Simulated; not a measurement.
# Fe4Ti4O12, PBE +U: a self-consistent calculation at fixed positions

Program: an electronic-structure code (development build), plane waves with its own PAW datasets. The cell matches entry 9000912 of the Crystallography Open Database, at 1.007 times its volume per atom.

## Input

Lengths are in Å, energies in eV and positions fractional. Keys for the starting density, mixing and convergence are left out.

```yaml
crystal:
  lattice:
    - [2.54945533, -1.47193399, 9.4095172]
    - [-2.54945533, 1.47192396, 4.7047586]
    - [2.54945533, 4.41578191, 0.0]
  atoms:
    - { symbol: Fe, position: [0.3554, 0.3554, 0.0], spin: 4.0 }
    - { symbol: Fe, position: [0.8554, 0.3554, 0.5], spin: -4.0 }
    - { symbol: Fe, position: [0.1446, 0.6446, 0.5], spin: 4.0 }
    - { symbol: Fe, position: [0.6446, 0.6446, 0.0], spin: -4.0 }
    - { symbol: Ti, position: [0.14638, 0.14638, 0.0], spin: 1.0 }
    - { symbol: Ti, position: [0.64638, 0.14638, 0.5], spin: -1.0 }
    - { symbol: Ti, position: [0.35362, 0.85362, 0.5], spin: 1.0 }
    - { symbol: Ti, position: [0.85362, 0.85362, 0.0], spin: -1.0 }
    - { symbol: O, position: [0.391915, 0.95123, 0.170295] }
    - { symbol: O, position: [0.891915, 0.95123, 0.670295] }
    - { symbol: O, position: [0.086425, 0.56221, 0.135195] }
    - { symbol: O, position: [0.586425, 0.56221, 0.635195] }
    - { symbol: O, position: [0.25672, 0.22162, 0.69451] }
    - { symbol: O, position: [0.75672, 0.22162, 0.19451] }
    - { symbol: O, position: [0.108085, 0.04877, 0.329705] }
    - { symbol: O, position: [0.608085, 0.04877, 0.829705] }
    - { symbol: O, position: [0.413575, 0.43779, 0.364805] }
    - { symbol: O, position: [0.913575, 0.43779, 0.864805] }
    - { symbol: O, position: [0.24328, 0.77838, 0.80549] }
    - { symbol: O, position: [0.74328, 0.77838, 0.30549] }
kpoints:
  mp_grid: { grid: [3, 4, 4], shift: [0.0, 0.0, 0.5] }
magnetization:
  spin_polarized: true
scf:
  occupations: { method: fermi_dirac, width: 0.1286 }
hamiltonian:
  pseudopotentials: { kind: paw }
  xc: pbe
  hubbard:
    projectors: all-electron-ortho-atomic
    sites:
      - { species: Fe, l: d, u_eff: 2.5 }
      - { species: Ti, l: d, u_eff: 2.99 }
basis:
  ecutwfc: 420
```

## Result

- Free energy: -34730.7000 eV per cell, -1736.5350 eV per atom (its zero depends on the PAW datasets)
- Energy extrapolated to zero smearing: -34730.6968 eV per cell
- Valence electrons: 184
- k-points at the start of the run: 24 (the crystal's symmetry wasn't imposed)
- Spin: collinear
- Total spin moment of the cell: about 0.0 μB

Electrons near each atom are the smooth valence density's integral over a sphere (radii in Å: Fe 1.40, Ti 1.40, O 0.95). The spheres may overlap, only waves up to 11 Å⁻¹ are summed, and the values aren't ionic charges. The spin moments are the program's own, from other spheres that don't overlap.

| Atom | Electrons | Spin moment, μB |
|---|---|---|
| Fe 1 | 15.40 | 3.37 |
| Fe 2 | 15.40 | -3.37 |
| Fe 3 | 15.40 | 3.37 |
| Fe 4 | 15.40 | -3.37 |
| Ti 5 | 11.96 | 0.00 |
| Ti 6 | 11.96 | 0.00 |
| Ti 7 | 11.96 | 0.00 |
| Ti 8 | 11.96 | 0.00 |
| O 9 | 5.77 | 0.00 |
| O 10 | 5.77 | 0.00 |
| O 11 | 5.77 | 0.04 |
| O 12 | 5.77 | -0.04 |
| O 13 | 5.77 | 0.05 |
| O 14 | 5.77 | -0.05 |
| O 15 | 5.77 | 0.00 |
| O 16 | 5.77 | 0.00 |
| O 17 | 5.77 | 0.05 |
| O 18 | 5.77 | -0.05 |
| O 19 | 5.77 | 0.05 |
| O 20 | 5.77 | -0.05 |

Long-wave Fourier components of the smooth valence density, as its integral over the cell times exp(-iG·r), in electrons:

| h k l | d, Å | Re | Im |
|---|---|---|---|
| 2 1 0 | 4.705 | 9.01 | 0.00 |
| 0 1 0 | 4.214 | -6.47 | -0.08 |
| 1 0 1 | 4.214 | -6.41 | 0.00 |
| 1 0 -1 | 4.214 | -6.48 | 0.08 |
| 1 1 -1 | 3.743 | -27.4 | 0.02 |
| 2 0 0 | 3.743 | -27.4 | -0.10 |
| 1 1 1 | 3.743 | -27.4 | 0.08 |
| 3 1 -1 | 2.757 | -56.2 | 0.13 |
| 2 2 0 | 2.757 | -56.2 | -0.14 |
| 3 1 1 | 2.757 | -56.0 | -0.01 |
| 1 -1 1 | 2.550 | 42.8 | -0.02 |
| 0 0 2 | 2.550 | 42.8 | 0.00 |
| 1 -1 -1 | 2.550 | 42.9 | -0.02 |
| 3 2 -1 | 2.378 | 1.77 | 0.04 |

This state isn't known to be the ground state.
